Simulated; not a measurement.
# TiCuC2O6, a composed functional: a self-consistent calculation at fixed positions

Program: an electronic-structure code (development build), plane waves with its own PAW datasets. The cell is a known structure type with other elements put in, at an estimated volume. It was generated, and needn't be a real material.

## Input

Lengths are in Å, energies in eV and positions fractional. Keys for the starting density, mixing and convergence are left out.

```yaml
crystal:
  lattice:
    - [2.3109918, 4.00275377, 0.0]
    - [-2.3109918, 4.00275377, 0.0]
    - [0.0, -2.66849947, 5.09912252]
  atoms:
    - { symbol: Ti, position: [0.5, 0.5, 0.5] }
    - { symbol: Cu, position: [0.0, 0.0, 0.0] }
    - { symbol: C, position: [0.26, 0.26, 0.78] }
    - { symbol: C, position: [0.74, 0.74, 0.22] }
    - { symbol: O, position: [0.51, 0.01, 0.78] }
    - { symbol: O, position: [0.26, 0.51, 0.78] }
    - { symbol: O, position: [0.01, 0.26, 0.78] }
    - { symbol: O, position: [0.49, 0.99, 0.22] }
    - { symbol: O, position: [0.74, 0.49, 0.22] }
    - { symbol: O, position: [0.99, 0.74, 0.22] }
kpoints:
  mp_grid: { grid: [5, 5, 4], shift: [0.0, 0.0, 0.0] }
magnetization:
  spin_polarized: false
scf:
  occupations: { method: fermi_dirac, width: 0.1134 }
  lower_state_search: "off"
hamiltonian:
  pseudopotentials: { kind: paw }
  xc:
    exchange: { pbe: { weight: 1.0, kappa: 1.06, mu: 0.1496 } }
    correlation: lda
basis:
  ecutwfc: 420
```

## Result

- Free energy: -13050.4275 eV per cell, -1305.0427 eV per atom (its zero depends on the PAW datasets)
- Energy extrapolated to zero smearing: -13050.2565 eV per cell
- Valence electrons: 75
- k-points at the start of the run: 51
- Spin: not polarised

Electrons near each atom are the smooth valence density's integral over a sphere (radii in Å: Ti 1.40, Cu 1.40, C 1.06, O 0.95). The spheres may overlap, only waves up to 11 Å⁻¹ are summed, and the values aren't ionic charges.

| Atom | Electrons |
|---|---|
| Ti 1 | 10.60 |
| Cu 2 | 18.72 |
| C 3 | 7.84 |
| C 4 | 7.84 |
| O 5 | 6.25 |
| O 6 | 6.25 |
| O 7 | 6.25 |
| O 8 | 6.25 |
| O 9 | 6.25 |
| O 10 | 6.25 |

Long-wave Fourier components of the smooth valence density, as its integral over the cell times exp(-iG·r), in electrons:

| h k l | d, Å | Re | Im |
|---|---|---|---|
| 0 0 1 | 5.099 | 14.8 | 0.00 |
| 0 1 0 | 3.872 | 6.54 | 0.00 |
| 1 0 0 | 3.872 | 6.54 | 0.00 |
| 1 1 -1 | 3.872 | 6.54 | 0.00 |
| 0 1 -1 | 3.546 | 9.21 | 0.00 |
| 1 0 -1 | 3.546 | 9.21 | 0.00 |
| 1 1 0 | 3.546 | 9.21 | 0.00 |
| 0 1 1 | 2.765 | 32.7 | 0.00 |
| 1 0 1 | 2.765 | 32.7 | 0.00 |
| 1 1 -2 | 2.765 | 32.7 | 0.00 |
| 0 0 2 | 2.550 | -5.94 | 0.00 |
| 0 1 -2 | 2.431 | 3.73 | 0.00 |
| 1 0 -2 | 2.431 | 3.73 | 0.00 |
| 1 1 1 | 2.431 | 3.73 | 0.00 |

This state isn't known to be the ground state.
